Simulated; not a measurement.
# HoNi, PBE: a self-consistent calculation at fixed positions

Program: an electronic-structure code (development build), plane waves with its own PAW datasets. The cell is a known structure type with other elements put in, then strained and with its atoms displaced. It was generated, and needn't be a real material.

## Input

Lengths are in Å, energies in eV and positions fractional. Keys for the starting density, mixing and convergence are left out.

```yaml
crystal:
  lattice:
    - [3.6119, -0.001535, -0.00163]
    - [-0.001535, 3.617107, -0.000566]
    - [-0.00163, -0.000566, 3.611113]
  atoms:
    - { symbol: Ho, position: [0.511461, 0.49965, 0.493448] }
    - { symbol: Ni, position: [0.012754, 0.025991, 0.992751] }
kpoints:
  mp_grid: { grid: [5, 5, 5], shift: [0.5, 0.5, 0.5] }
magnetization:
  spin_polarized: false
scf:
  occupations: { method: fermi_dirac }
  lower_state_search: "off"
hamiltonian:
  pseudopotentials: { kind: paw }
  xc: pbe
basis:
  ecutwfc: 420
```

## Result

- Free energy: -17156.9195 eV per cell, -8578.4598 eV per atom (its zero depends on the PAW datasets)
- Energy extrapolated to zero smearing: -17156.5421 eV per cell
- Valence electrons: 39
- k-points at the start of the run: 63
- Spin: not polarised

Electrons near each atom are the smooth valence density's integral over a sphere (radii in Å: Ho 1.40, Ni 1.38). The spheres may overlap, only waves up to 11 Å⁻¹ are summed, and the values aren't ionic charges.

| Atom | Electrons |
|---|---|
| Ho 1 | 18.93 |
| Ni 2 | 17.25 |

Long-wave Fourier components of the smooth valence density, as its integral over the cell times exp(-iG·r), in electrons:

| h k l | d, Å | Re | Im |
|---|---|---|---|
| 0 1 0 | 3.617 | -0.59 | -2.45 |
| 1 0 0 | 3.612 | -0.40 | -0.09 |
| 0 0 1 | 3.611 | -0.39 | 0.05 |
| 1 -1 0 | 2.557 | 24.4 | 0.15 |
| 0 1 -1 | 2.556 | 24.2 | -3.06 |
| 0 1 1 | 2.555 | 24.4 | -0.95 |
| 1 0 -1 | 2.555 | 24.3 | -2.92 |
| 1 1 0 | 2.555 | 24.1 | -3.85 |
| 1 0 1 | 2.553 | 24.5 | -0.80 |
| 1 -1 -1 | 2.087 | 0.91 | 1.55 |
| 1 1 -1 | 2.086 | 0.46 | -1.98 |
| 1 -1 1 | 2.086 | 0.77 | 1.72 |
| 1 1 1 | 2.085 | 0.65 | -1.84 |
| 0 2 0 | 1.809 | 17.4 | -3.06 |

This state isn't known to be the ground state.
